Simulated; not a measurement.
# O18Na9Cu9, a composed functional: a self-consistent calculation at fixed positions

Program: an electronic-structure code (development build), plane waves with its own PAW datasets. The cell is a slab in vacuum. It was generated, and needn't be a real material.

## Input

Lengths are in Å, energies in eV and positions fractional. Keys for the starting density, mixing and convergence are left out.

```yaml
crystal:
  lattice:
    - [3.429165, 0.0, 0.0]
    - [0.290775, -5.3411, 0.0]
    - [0.0, 0.0, 34.295152]
  atoms:
    - { symbol: O, position: [0.957183, 0.24502, 0.013215] }
    - { symbol: O, position: [0.242649, 0.352999, 0.08538] }
    - { symbol: O, position: [0.525029, 0.448804, 0.15674] }
    - { symbol: O, position: [0.775397, 0.550256, 0.22931] }
    - { symbol: O, position: [0.043601, 0.639023, 0.298427] }
    - { symbol: O, position: [0.287688, 0.747033, 0.372269] }
    - { symbol: O, position: [0.546536, 0.859127, 0.440968] }
    - { symbol: O, position: [0.825409, 0.947535, 0.513443] }
    - { symbol: O, position: [0.11264, 0.063685, 0.582226] }
    - { symbol: O, position: [0.167203, 0.821314, 0.024593] }
    - { symbol: O, position: [0.429982, 0.907892, 0.097385] }
    - { symbol: O, position: [0.681454, 0.016222, 0.169415] }
    - { symbol: O, position: [0.984961, 0.111236, 0.238547] }
    - { symbol: O, position: [0.1984, 0.204897, 0.309515] }
    - { symbol: O, position: [0.503867, 0.296857, 0.382248] }
    - { symbol: O, position: [0.75849, 0.408048, 0.454573] }
    - { symbol: O, position: [0.026924, 0.516682, 0.52171] }
    - { symbol: O, position: [0.30892, 0.612016, 0.594473] }
    - { symbol: Na, position: [0.708779, 0.584617, 0.056449] }
    - { symbol: Na, position: [0.975616, 0.68502, 0.127498] }
    - { symbol: Na, position: [0.2514, 0.775622, 0.198023] }
    - { symbol: Na, position: [0.514572, 0.887338, 0.269272] }
    - { symbol: Na, position: [0.768812, 0.998038, 0.340237] }
    - { symbol: Na, position: [0.04618, 0.080366, 0.408238] }
    - { symbol: Na, position: [0.296663, 0.178546, 0.48545] }
    - { symbol: Na, position: [0.541429, 0.285037, 0.554019] }
    - { symbol: Na, position: [0.829443, 0.398595, 0.62348] }
    - { symbol: Cu, position: [0.223424, 0.083182, 0.054991] }
    - { symbol: Cu, position: [0.457344, 0.19768, 0.123406] }
    - { symbol: Cu, position: [0.746946, 0.287913, 0.197711] }
    - { symbol: Cu, position: [0.982885, 0.3725, 0.269355] }
    - { symbol: Cu, position: [0.270696, 0.483886, 0.338679] }
    - { symbol: Cu, position: [0.523528, 0.591021, 0.412391] }
    - { symbol: Cu, position: [0.780057, 0.668111, 0.482106] }
    - { symbol: Cu, position: [0.061349, 0.795066, 0.554821] }
    - { symbol: Cu, position: [0.312074, 0.899065, 0.623638] }
kpoints:
  mp_grid: { grid: [5, 4, 1], shift: [0.5, 0.0, 0.0] }
magnetization:
  spin_polarized: false
scf:
  occupations: { method: fermi_dirac }
  lower_state_search: "off"
hamiltonian:
  pseudopotentials: { kind: paw }
  xc: { exchange: pbe, correlation: pbe }
basis:
  ecutwfc: 420
```

## Result

- Free energy: -83200.3284 eV per cell, -2311.1202 eV per atom (its zero depends on the PAW datasets)
- Energy extrapolated to zero smearing: -83200.1315 eV per cell
- Valence electrons: 360
- k-points at the start of the run: 11
- Spin: not polarised

Electrons near each atom are the smooth valence density's integral over a sphere (radii in Å: O 0.95, Na 1.40, Cu 1.40). The spheres may overlap, only waves up to 11 Å⁻¹ are summed, and the values aren't ionic charges.

| Atom | Electrons |
|---|---|
| O 1 | 5.30 |
| O 2 | 5.77 |
| O 3 | 5.71 |
| O 4 | 5.71 |
| O 5 | 5.72 |
| O 6 | 5.68 |
| O 7 | 5.69 |
| O 8 | 5.66 |
| O 9 | 5.74 |
| O 10 | 5.41 |
| O 11 | 5.67 |
| O 12 | 5.64 |
| O 13 | 5.70 |
| O 14 | 5.70 |
| O 15 | 5.62 |
| O 16 | 5.72 |
| O 17 | 5.67 |
| O 18 | 5.67 |
| Na 19 | 8.45 |
| Na 20 | 8.49 |
| Na 21 | 8.49 |
| Na 22 | 8.46 |
| Na 23 | 8.50 |
| Na 24 | 8.56 |
| Na 25 | 8.51 |
| Na 26 | 8.55 |
| Na 27 | 8.38 |
| Cu 28 | 19.96 |
| Cu 29 | 20.21 |
| Cu 30 | 20.19 |
| Cu 31 | 20.50 |
| Cu 32 | 19.86 |
| Cu 33 | 20.00 |
| Cu 34 | 20.28 |
| Cu 35 | 20.04 |
| Cu 36 | 19.10 |

Long-wave Fourier components of the smooth valence density, as its integral over the cell times exp(-iG·r), in electrons:

| h k l | d, Å | Re | Im |
|---|---|---|---|
| 0 0 1 | 34.295 | -77.4 | -142 |
| 0 0 2 | 17.148 | 38.4 | -58.3 |
| 0 0 3 | 11.432 | -14.3 | 0.41 |
| 0 0 4 | 8.574 | -17.6 | -42.8 |
| 0 0 5 | 6.859 | 12.1 | -17.4 |
| 0 0 6 | 5.716 | -17.7 | -0.47 |
| 0 1 0 | 5.341 | -10.3 | -5.43 |
| 0 1 1 | 5.277 | -10.3 | -18.3 |
| 0 1 -1 | 5.277 | 54.4 | -68.0 |
| 0 1 2 | 5.099 | 5.46 | -4.96 |
| 0 1 -2 | 5.099 | 26.4 | 67.1 |
| 0 0 7 | 4.899 | -9.94 | -23.7 |
| 0 1 3 | 4.839 | -0.60 | -1.06 |
| 0 1 -3 | 4.839 | 4.83 | -2.95 |

This state isn't known to be the ground state.
